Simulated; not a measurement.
# RuSb4, a composed functional: a self-consistent calculation at fixed positions

Program: an electronic-structure code (development build), plane waves with its own PAW datasets. The system is an isolated atom, molecule or cluster in a periodic box.

## Input

Lengths are in Å, energies in eV and positions fractional. Keys for the starting density, mixing and convergence are left out.

```yaml
crystal:
  lattice:
    - [10.524801, 0.0, 0.0]
    - [0.0, 10.017449, 0.0]
    - [0.0, 0.0, 12.000586]
  atoms:
    - { symbol: Ru, position: [0.481515402, 0.604849564, 0.498248024], spin: 2 }
    - { symbol: Sb, position: [0.355279096, 0.626727152, 0.311588264] }
    - { symbol: Sb, position: [0.39654715, 0.373272848, 0.512106503] }
    - { symbol: Sb, position: [0.644720904, 0.463505107, 0.398624922] }
    - { symbol: Sb, position: [0.592605715, 0.600711575, 0.688411736] }
kpoints:
  mp_grid: { grid: [1, 1, 1], shift: [0.0, 0.0, 0.0] }
magnetization:
  spin_polarized: true
scf:
  occupations: { method: fermi_dirac, width: 0.0324 }
hamiltonian:
  pseudopotentials: { kind: paw }
  xc: { exchange: { rpbe: 0.18, slater: 0.82 }, correlation: pbe }
basis:
  ecutwfc: 420
```

## Result

- Free energy: -30996.9834 eV per cell, -6199.3967 eV per atom (its zero depends on the PAW datasets)
- Energy extrapolated to zero smearing: -30996.9748 eV per cell
- Valence electrons: 76
- k-points at the start of the run: 1
- Spin: collinear
- Total spin moment of the cell: about 1.9 μB

Electrons near each atom are the smooth valence density's integral over a sphere (radii in Å: Ru 1.40, Sb 1.40). The spheres may overlap, only waves up to 11 Å⁻¹ are summed, and the values aren't ionic charges. The spin moments are the program's own, from other spheres that don't overlap.

| Atom | Electrons | Spin moment, μB |
|---|---|---|
| Ru 1 | 15.14 | 0.99 |
| Sb 2 | 12.93 | -0.04 |
| Sb 3 | 12.99 | 0.12 |
| Sb 4 | 12.97 | 0.13 |
| Sb 5 | 12.95 | -0.05 |

Long-wave Fourier components of the smooth valence density, as its integral over the cell times exp(-iG·r), in electrons:

| h k l | d, Å | Re | Im |
|---|---|---|---|
| 0 0 1 | 12.001 | -52.2 | -7.61 |
| 1 0 0 | 10.525 | -55.8 | -2.60 |
| 0 1 0 | 10.017 | -56.9 | 14.6 |
| 1 0 1 | 7.913 | 29.9 | 4.07 |
| 1 0 -1 | 7.913 | 49.7 | 0.98 |
| 0 1 1 | 7.690 | 40.0 | 2.23 |
| 0 1 -1 | 7.690 | 38.9 | -9.58 |
| 1 1 0 | 7.256 | 42.6 | -13.7 |
| 1 -1 0 | 7.256 | 40.9 | 10.2 |
| 1 1 1 | 6.209 | -21.6 | -8.55 |
| 1 1 -1 | 6.209 | -35.0 | 18.7 |
| 1 -1 1 | 6.209 | -26.8 | 7.43 |
| 1 -1 -1 | 6.209 | -36.0 | -14.8 |
| 0 0 2 | 6.000 | 12.1 | 10.6 |

This state isn't known to be the ground state.
